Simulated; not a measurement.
# Ag2Be4, a composed functional: a self-consistent calculation at fixed positions

Program: an electronic-structure code (development build), plane waves with its own PAW datasets. The cell is strained, with displaced atoms. It was generated, and needn't be a real material.

## Input

Lengths are in Å, energies in eV and positions fractional. Keys for the starting density, mixing and convergence are left out.

```yaml
crystal:
  lattice:
    - [0.060448, 3.092525, 3.112228]
    - [3.039345, 0.098373, 3.074303]
    - [3.157964, 3.17322, -0.020247]
  atoms:
    - { symbol: Ag, position: [0.978906, 0.975842, 0.022994] }
    - { symbol: Ag, position: [0.256004, 0.280667, 0.237772] }
    - { symbol: Be, position: [0.621844, 0.678951, 0.568368] }
    - { symbol: Be, position: [0.168444, 0.587066, 0.62334] }
    - { symbol: Be, position: [0.620965, 0.591635, 0.14261] }
    - { symbol: Be, position: [0.643812, 0.119921, 0.590165] }
kpoints:
  mp_grid: { grid: [5, 5, 5], shift: [0.5, 0.5, 0.0] }
magnetization:
  spin_polarized: false
scf:
  occupations: { method: fermi_dirac, width: 0.0803 }
  lower_state_search: "off"
hamiltonian:
  pseudopotentials: { kind: paw }
  xc:
    exchange: { pbe: { weight: 1.0, kappa: 0.797, mu: 0.1525 } }
    correlation: pbesol
basis:
  ecutwfc: 420
```

## Result

- Free energy: -15455.9533 eV per cell, -2575.9922 eV per atom (its zero depends on the PAW datasets)
- Energy extrapolated to zero smearing: -15455.9445 eV per cell
- Valence electrons: 46
- k-points at the start of the run: 63
- Spin: not polarised

Electrons near each atom are the smooth valence density's integral over a sphere (radii in Å: Ag 1.40, Be 1.31). The spheres may overlap, only waves up to 11 Å⁻¹ are summed, and the values aren't ionic charges.

| Atom | Electrons |
|---|---|
| Ag 1 | 18.61 |
| Ag 2 | 18.64 |
| Be 3 | 2.50 |
| Be 4 | 2.39 |
| Be 5 | 2.45 |
| Be 6 | 2.45 |

Long-wave Fourier components of the smooth valence density, as its integral over the cell times exp(-iG·r), in electrons:

| h k l | d, Å | Re | Im |
|---|---|---|---|
| 0 0 1 | 3.647 | 13.4 | -15.5 |
| 1 1 1 | 3.615 | 15.0 | 14.5 |
| 1 0 0 | 3.520 | 11.9 | -11.0 |
| 0 1 0 | 3.463 | 9.80 | -10.4 |
| 1 1 0 | 3.103 | -0.13 | 6.65 |
| 1 0 1 | 3.080 | 0.63 | -0.64 |
| 0 1 1 | 3.064 | 0.05 | 1.57 |
| 1 1 2 | 2.238 | 19.2 | -0.76 |
| 1 0 -1 | 2.201 | 18.4 | 1.39 |
| 2 1 1 | 2.193 | 18.2 | 0.84 |
| 0 1 -1 | 2.179 | 17.8 | 0.12 |
| 1 2 1 | 2.160 | 17.5 | -0.36 |
| 1 -1 0 | 2.111 | 17.8 | 1.30 |
| 0 1 2 | 1.890 | 7.84 | 6.53 |

This state isn't known to be the ground state.
